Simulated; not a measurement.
# O6W2, a composed functional: a self-consistent calculation at fixed positions

Program: an electronic-structure code (development build), plane waves with its own PAW datasets. The cell is strained, with displaced atoms. It was generated, and needn't be a real material.

## Input

Lengths are in Å, energies in eV and positions fractional. Keys for the starting density, mixing and convergence are left out.

```yaml
crystal:
  lattice:
    - [5.53488296, 0.02124004, -0.0565378]
    - [0.02124004, 5.60975874, -0.02208554]
    - [-0.03809537, -0.01488132, 3.70657177]
  atoms:
    - { symbol: O, position: [0.24986957, 0.24376641, 0.47996404] }
    - { symbol: O, position: [0.75230131, 0.75144606, 0.51290475] }
    - { symbol: W, position: [0.25343837, 0.24687132, 0.92750418] }
    - { symbol: W, position: [0.75499692, 0.75093621, 0.06310042] }
    - { symbol: O, position: [0.00656451, 0.99946217, 0.01218607] }
    - { symbol: O, position: [0.4977456, 0.00441687, 0.99458481] }
    - { symbol: O, position: [0.5005986, 0.49961467, 0.01268129] }
    - { symbol: O, position: [0.99989365, 0.50281351, 0.01043471] }
kpoints:
  mp_grid: { grid: [3, 3, 5], shift: [0.5, 0.0, 0.5] }
magnetization:
  spin_polarized: false
scf:
  occupations: { method: cold, width: 0.0343 }
  lower_state_search: "off"
hamiltonian:
  pseudopotentials: { kind: paw }
  xc: { exchange: r2scan, correlation: pbe }
basis:
  ecutwfc: 500
```

## Result

- Free energy: -24203.4266 eV per cell, -3025.4283 eV per atom (its zero depends on the PAW datasets)
- Energy extrapolated to zero smearing: -24203.4266 eV per cell
- Valence electrons: 64
- k-points at the start of the run: 23
- Spin: not polarised

Electrons near each atom are the smooth valence density's integral over a sphere (radii in Å: O 0.95, W 1.40). The spheres may overlap, only waves up to 11 Å⁻¹ are summed, and the values aren't ionic charges.

| Atom | Electrons |
|---|---|
| O 1 | 6.01 |
| O 2 | 6.00 |
| W 3 | 13.50 |
| W 4 | 13.42 |
| O 5 | 5.75 |
| O 6 | 5.77 |
| O 7 | 5.73 |
| O 8 | 5.75 |

Long-wave Fourier components of the smooth valence density, as its integral over the cell times exp(-iG·r), in electrons:

| h k l | d, Å | Re | Im |
|---|---|---|---|
| 0 1 0 | 5.609 | 0.54 | -0.04 |
| 1 0 0 | 5.534 | 0.18 | -0.29 |
| 1 1 0 | 3.954 | -28.0 | 0.23 |
| 1 -1 0 | 3.925 | 27.9 | -1.43 |
| 0 0 1 | 3.706 | 25.6 | -0.71 |
| 1 0 -1 | 3.109 | -5.18 | 0.53 |
| 0 1 -1 | 3.103 | -5.22 | -0.40 |
| 0 1 1 | 3.081 | 5.10 | 0.61 |
| 1 0 1 | 3.050 | 5.06 | -0.68 |
| 0 2 0 | 2.805 | -4.41 | -0.81 |
| 2 0 0 | 2.767 | -4.32 | 0.58 |
| 1 1 -1 | 2.732 | -3.15 | 0.95 |
| 1 -1 -1 | 2.707 | 2.97 | -0.33 |
| 1 -1 1 | 2.683 | 2.96 | -1.05 |

This state isn't known to be the ground state.
